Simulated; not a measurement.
# Cu4La4Mg2, a composed functional: a self-consistent calculation at fixed positions

Program: an electronic-structure code (development build), plane waves with its own PAW datasets. The cell is strained, with displaced atoms. It was generated, and needn't be a real material.

## Input

Lengths are in Å, energies in eV and positions fractional. Keys for the starting density, mixing and convergence are left out.

```yaml
crystal:
  lattice:
    - [8.017419, 0.001181, 0.006485]
    - [0.001181, 8.018139, 0.004124]
    - [0.003245, 0.002063, 4.009908]
  atoms:
    - { symbol: Cu, position: [0.362041, 0.902764, 6.6e-05] }
    - { symbol: Cu, position: [0.125901, 0.362455, 0.069632] }
    - { symbol: Cu, position: [0.620457, 0.11359, 0.975394] }
    - { symbol: Cu, position: [0.892312, 0.641695, 0.985704] }
    - { symbol: La, position: [0.200605, 0.701973, 0.487622] }
    - { symbol: La, position: [0.326835, 0.191763, 0.492219] }
    - { symbol: La, position: [0.823057, 0.322293, 0.460632] }
    - { symbol: La, position: [0.696568, 0.818858, 0.519556] }
    - { symbol: Mg, position: [0.034782, 0.02296, 0.97755] }
    - { symbol: Mg, position: [0.503939, 0.507762, 0.013533] }
kpoints:
  mp_grid: { grid: [1, 1, 3], shift: [0, 0, 0] }
magnetization:
  spin_polarized: false
scf:
  occupations: { method: fermi_dirac }
hamiltonian:
  pseudopotentials: { kind: paw }
  xc:
    exchange: hjs_pbesol
    correlation: pbesol
    exx: { coeff: 0.221, omega: 0.274 }
basis:
  ecutwfc: 420
```

## Result

The hybrid ran on the mesh above. Its free energy and density were then corrected to a 3×3×5 mesh, by adding the change that a PBEsol run showed between the two meshes.

- Free energy: -54964.5774 eV per cell, -5496.4577 eV per atom (its zero depends on the PAW datasets)
- Valence electrons: 140
- k-points at the start of the run: 2
- Spin: not polarised

Electrons near each atom are the smooth valence density's integral over a sphere (radii in Å: Cu 1.40, La 1.40, Mg 1.40). The spheres may overlap, only waves up to 11 Å⁻¹ are summed, and the values aren't ionic charges.

| Atom | Electrons |
|---|---|
| Cu 1 | 18.53 |
| Cu 2 | 18.47 |
| Cu 3 | 18.44 |
| Cu 4 | 18.42 |
| La 5 | 8.14 |
| La 6 | 8.24 |
| La 7 | 8.12 |
| La 8 | 8.12 |
| Mg 9 | 8.88 |
| Mg 10 | 8.84 |

Long-wave Fourier components of the smooth valence density, as its integral over the cell times exp(-iG·r), in electrons:

| h k l | d, Å | Re | Im |
|---|---|---|---|
| 0 1 0 | 8.018 | 5.72 | -1.79 |
| 1 0 0 | 8.017 | 1.35 | -4.73 |
| 1 1 0 | 5.670 | -25.4 | -1.39 |
| 1 -1 0 | 5.669 | -20.3 | -4.68 |
| 0 0 1 | 4.010 | 55.9 | -4.00 |
| 0 2 0 | 4.009 | 0.79 | -1.88 |
| 2 0 0 | 4.009 | 0.42 | -1.92 |
| 1 0 1 | 3.589 | -6.31 | -7.35 |
| 0 1 1 | 3.588 | -0.81 | 7.07 |
| 1 2 0 | 3.586 | 19.3 | -2.27 |
| 2 1 0 | 3.586 | -34.5 | -4.19 |
| 1 -2 0 | 3.585 | -38.7 | -3.31 |
| 2 -1 0 | 3.585 | 25.8 | -0.16 |
| 0 1 -1 | 3.585 | 11.1 | -8.60 |

This state isn't known to be the ground state.
